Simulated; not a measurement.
# Ca3Sb2, PBE: a self-consistent calculation at fixed positions

Program: an electronic-structure code (development build), plane waves with its own PAW datasets. The cell is a known structure type with other elements put in, then strained and with its atoms displaced. It was generated, and needn't be a real material.

## Input

Lengths are in Å, energies in eV and positions fractional. Keys for the starting density, mixing and convergence are left out.

```yaml
crystal:
  lattice:
    - [4.729934, 0.013982, -0.033329]
    - [-2.352858, 4.134114, -0.015054]
    - [-0.056016, -0.061557, 7.936966]
  atoms:
    - { symbol: Ca, position: [0.397577, 0.777903, 0.617733] }
    - { symbol: Ca, position: [0.644964, 0.285136, 0.376075] }
    - { symbol: Ca, position: [0.039201, 0.112823, 0.980358] }
    - { symbol: Sb, position: [0.337905, 0.647289, 0.249147] }
    - { symbol: Sb, position: [0.545143, 0.278813, 0.785257] }
kpoints:
  mp_grid: { grid: [5, 4, 3], shift: [0.5, 0.5, 0.5] }
magnetization:
  spin_polarized: false
scf:
  occupations: { method: fermi_dirac }
  lower_state_search: "off"
hamiltonian:
  pseudopotentials: { kind: paw }
  xc: pbe
basis:
  ecutwfc: 420
```

## Result

- Free energy: -18421.6162 eV per cell, -3684.3232 eV per atom (its zero depends on the PAW datasets)
- Energy extrapolated to zero smearing: -18421.6158 eV per cell
- Valence electrons: 60
- k-points at the start of the run: 30
- Spin: not polarised

Electrons near each atom are the smooth valence density's integral over a sphere (radii in Å: Ca 1.40, Sb 1.40). The spheres may overlap, only waves up to 11 Å⁻¹ are summed, and the values aren't ionic charges.

| Atom | Electrons |
|---|---|
| Ca 1 | 8.70 |
| Ca 2 | 8.59 |
| Ca 3 | 8.50 |
| Sb 4 | 13.35 |
| Sb 5 | 13.44 |

Long-wave Fourier components of the smooth valence density, as its integral over the cell times exp(-iG·r), in electrons:

| h k l | d, Å | Re | Im |
|---|---|---|---|
| 0 0 1 | 7.936 | -0.96 | 0.48 |
| 0 1 0 | 4.141 | -3.77 | -6.58 |
| 1 0 0 | 4.117 | -19.8 | -6.86 |
| 1 -1 0 | 4.097 | -8.50 | 1.79 |
| 0 0 2 | 3.968 | -13.7 | 6.36 |
| 0 1 -1 | 3.694 | -5.53 | -13.5 |
| 1 0 -1 | 3.685 | 16.1 | 2.60 |
| 0 1 1 | 3.648 | 14.7 | 0.25 |
| 1 -1 -1 | 3.647 | -0.99 | -2.22 |
| 1 -1 1 | 3.634 | 24.8 | 4.08 |
| 1 0 1 | 3.625 | 5.41 | -5.96 |
| 0 1 -2 | 2.887 | -4.57 | -0.51 |
| 1 0 -2 | 2.886 | 24.9 | 4.82 |
| 1 -1 -2 | 2.857 | -2.77 | 1.01 |

This state isn't known to be the ground state.
